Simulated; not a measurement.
# Ca2Hf2Cd4, r2SCAN: a self-consistent calculation at fixed positions

Program: an electronic-structure code (development build), plane waves with its own PAW datasets. The cell is a known structure type with other elements put in, at an estimated volume. It was generated, and needn't be a real material.

## Input

Lengths are in Å, energies in eV and positions fractional. Keys for the starting density, mixing and convergence are left out.

```yaml
crystal:
  lattice:
    - [4.422252, 0.0, 0.0]
    - [0.0, 4.422252, 0.0]
    - [0.0, 0.0, 10.888567]
  atoms:
    - { symbol: Ca, position: [0.0, 0.5, 0.724] }
    - { symbol: Ca, position: [0.5, 0.0, 0.276] }
    - { symbol: Hf, position: [0.0, 0.0, 0.0] }
    - { symbol: Hf, position: [0.5, 0.5, 0.0] }
    - { symbol: Cd, position: [0.0, 0.0, 0.5] }
    - { symbol: Cd, position: [0.5, 0.5, 0.5] }
    - { symbol: Cd, position: [0.0, 0.5, 0.1615] }
    - { symbol: Cd, position: [0.5, 0.0, 0.8385] }
kpoints:
  mp_grid: { grid: [4, 4, 2], shift: [0.0, 0.0, 0.0] }
magnetization:
  spin_polarized: false
scf:
  occupations: { method: fermi_dirac, width: 0.0725 }
  lower_state_search: "off"
hamiltonian:
  pseudopotentials: { kind: paw }
  xc: r2scan
basis:
  ecutwfc: 500
```

## Result

- Free energy: -68181.2841 eV per cell, -8522.6605 eV per atom (its zero depends on the PAW datasets)
- Energy extrapolated to zero smearing: -68181.2124 eV per cell
- Valence electrons: 152
- k-points at the start of the run: 12
- Spin: not polarised

Electrons near each atom are the smooth valence density's integral over a sphere (radii in Å: Ca 1.40, Hf 1.40, Cd 1.40). The spheres may overlap, only waves up to 11 Å⁻¹ are summed, and the values aren't ionic charges.

| Atom | Electrons |
|---|---|
| Ca 1 | 8.36 |
| Ca 2 | 8.36 |
| Hf 3 | 23.96 |
| Hf 4 | 23.96 |
| Cd 5 | 18.71 |
| Cd 6 | 18.71 |
| Cd 7 | 19.00 |
| Cd 8 | 19.00 |

Long-wave Fourier components of the smooth valence density, as its integral over the cell times exp(-iG·r), in electrons:

| h k l | d, Å | Re | Im |
|---|---|---|---|
| 0 0 1 | 10.889 | 28.9 | 0.00 |
| 0 0 2 | 5.444 | 49.5 | 0.00 |
| 0 1 1 | 4.097 | 0.00 | 13.4 |
| 0 1 -1 | 4.097 | 0.00 | -13.4 |
| 1 0 1 | 4.097 | 0.00 | -13.4 |
| 1 0 -1 | 4.097 | 0.00 | 13.4 |
| 0 0 3 | 3.630 | -15.5 | 0.00 |
| 0 1 2 | 3.433 | 0.00 | 30.0 |
| 0 1 -2 | 3.433 | 0.00 | -30.0 |
| 1 0 2 | 3.433 | 0.00 | -30.0 |
| 1 0 -2 | 3.433 | 0.00 | 30.0 |
| 1 1 0 | 3.127 | 24.0 | 0.00 |
| 1 -1 0 | 3.127 | 24.0 | 0.00 |
| 1 1 1 | 3.006 | -4.68 | 0.00 |

This state isn't known to be the ground state.
